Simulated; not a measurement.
# MnO6MoBa2, a composed functional: a self-consistent calculation at fixed positions

Program: an electronic-structure code (development build), plane waves with its own PAW datasets. The cell is strained, with displaced atoms. It was generated, and needn't be a real material.

## Input

Lengths are in Å, energies in eV and positions fractional. Keys for the starting density, mixing and convergence are left out.

```yaml
crystal:
  lattice:
    - [-0.151491, 4.113394, 3.899908]
    - [3.893883, -0.179455, 3.927872]
    - [3.785325, 4.032799, -0.070896]
  atoms:
    - { symbol: Mn, position: [0.008381, 0.001226, 0.003675] }
    - { symbol: O, position: [0.737288, 0.263574, 0.258438] }
    - { symbol: O, position: [0.250007, 0.736467, 0.274315] }
    - { symbol: O, position: [0.276159, 0.734735, 0.730726] }
    - { symbol: O, position: [0.735753, 0.2681, 0.734717] }
    - { symbol: O, position: [0.267596, 0.263788, 0.722652] }
    - { symbol: O, position: [0.750157, 0.739477, 0.243353] }
    - { symbol: Mo, position: [0.50635, 0.49335, 0.489584] }
    - { symbol: Ba, position: [0.260977, 0.238033, 0.249101] }
    - { symbol: Ba, position: [0.738396, 0.748214, 0.753541] }
kpoints:
  mp_grid: { grid: [4, 4, 4], shift: [0.0, 0.0, 0.5] }
magnetization:
  spin_polarized: false
scf:
  occupations: { method: gaussian, width: 0.04 }
  lower_state_search: "off"
hamiltonian:
  pseudopotentials: { kind: paw }
  xc: { exchange: rpw86, correlation: pbe }
basis:
  ecutwfc: 420
```

## Result

- Free energy: -24376.9797 eV per cell, -2437.6980 eV per atom (its zero depends on the PAW datasets)
- Energy extrapolated to zero smearing: -24376.9747 eV per cell
- Valence electrons: 85
- k-points at the start of the run: 32
- Spin: not polarised

Electrons near each atom are the smooth valence density's integral over a sphere (radii in Å: Mn 1.40, O 0.95, Mo 1.40, Ba 1.40). The spheres may overlap, only waves up to 11 Å⁻¹ are summed, and the values aren't ionic charges.

| Atom | Electrons |
|---|---|
| Mn 1 | 14.60 |
| O 2 | 5.81 |
| O 3 | 5.72 |
| O 4 | 5.75 |
| O 5 | 5.71 |
| O 6 | 5.78 |
| O 7 | 5.74 |
| Mo 8 | 14.06 |
| Ba 9 | 7.44 |
| Ba 10 | 7.44 |

Long-wave Fourier components of the smooth valence density, as its integral over the cell times exp(-iG·r), in electrons:

| h k l | d, Å | Re | Im |
|---|---|---|---|
| 0 1 0 | 4.739 | -0.36 | -0.44 |
| 1 0 0 | 4.701 | -1.14 | -0.19 |
| 0 0 1 | 4.578 | -0.60 | -1.00 |
| 1 1 1 | 4.471 | 0.44 | -1.67 |
| 1 0 1 | 4.155 | 21.3 | -0.33 |
| 1 1 0 | 3.948 | 21.3 | -0.56 |
| 0 1 1 | 3.909 | 21.2 | 0.43 |
| 1 -1 0 | 2.944 | 15.5 | -1.85 |
| 0 1 -1 | 2.898 | 15.3 | 0.97 |
| 2 1 1 | 2.827 | 14.4 | -1.60 |
| 1 0 -1 | 2.795 | 14.5 | 1.70 |
| 1 2 1 | 2.761 | 14.1 | -0.06 |
| 1 1 2 | 2.760 | 14.0 | 1.24 |
| 1 -1 1 | 2.541 | 3.03 | -0.47 |

This state isn't known to be the ground state.
